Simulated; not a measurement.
# Ta3N3, r2SCAN: a self-consistent calculation at fixed positions

Program: an electronic-structure code (development build), plane waves with its own PAW datasets. The cell is strained, with displaced atoms. It was generated, and needn't be a real material.

## Input

Lengths are in Å, energies in eV and positions fractional. Keys for the starting density, mixing and convergence are left out.

```yaml
crystal:
  lattice:
    - [5.107032, -0.131933, -0.127271]
    - [-2.667774, 4.600457, 0.193372]
    - [-0.071302, 0.083928, 2.845191]
  atoms:
    - { symbol: Ta, position: [0.322724, 0.667475, 0.481291] }
    - { symbol: Ta, position: [0.668962, 0.348349, 0.505578] }
    - { symbol: Ta, position: [0.993144, 0.001726, 0.005801] }
    - { symbol: "N", position: [0.402828, 0.991175, 0.999731] }
    - { symbol: "N", position: [0.588757, 0.586451, 0.978588] }
    - { symbol: "N", position: [0.012036, 0.392242, 0.012336] }
kpoints:
  mp_grid: { grid: [4, 4, 6], shift: [0.5, 0.0, 0.0] }
magnetization:
  spin_polarized: false
scf:
  occupations: { method: fermi_dirac }
  lower_state_search: "off"
hamiltonian:
  pseudopotentials: { kind: paw }
  xc: r2scan
basis:
  ecutwfc: 500
```

## Result

- Free energy: -30994.5921 eV per cell, -5165.7653 eV per atom (its zero depends on the PAW datasets)
- Energy extrapolated to zero smearing: -30994.5825 eV per cell
- Valence electrons: 54
- k-points at the start of the run: 48
- Spin: not polarised

Electrons near each atom are the smooth valence density's integral over a sphere (radii in Å: Ta 1.40, N 1.02). The spheres may overlap, only waves up to 11 Å⁻¹ are summed, and the values aren't ionic charges.

| Atom | Electrons |
|---|---|
| Ta 1 | 11.98 |
| Ta 2 | 11.79 |
| Ta 3 | 11.56 |
| N 4 | 5.21 |
| N 5 | 5.25 |
| N 6 | 5.29 |

Long-wave Fourier components of the smooth valence density, as its integral over the cell times exp(-iG·r), in electrons:

| h k l | d, Å | Re | Im |
|---|---|---|---|
| 1 -1 0 | 4.537 | -2.31 | 0.40 |
| 0 1 0 | 4.525 | -3.33 | 0.18 |
| 1 0 0 | 4.351 | -2.05 | -0.33 |
| 0 0 1 | 2.839 | 3.47 | -0.54 |
| 1 -2 0 | 2.653 | 11.9 | -4.31 |
| 2 -1 0 | 2.549 | 12.5 | 8.10 |
| 1 1 0 | 2.542 | 12.4 | -6.17 |
| 1 -1 -1 | 2.487 | 7.51 | 0.47 |
| 0 1 1 | 2.468 | 8.89 | -0.62 |
| 1 0 -1 | 2.393 | 8.16 | 0.51 |
| 1 0 1 | 2.363 | 6.27 | -0.60 |
| 0 1 -1 | 2.346 | 7.51 | -0.33 |
| 1 -1 1 | 2.334 | 8.19 | 1.61 |
| 2 -2 0 | 2.269 | 3.91 | -0.55 |

This state isn't known to be the ground state.
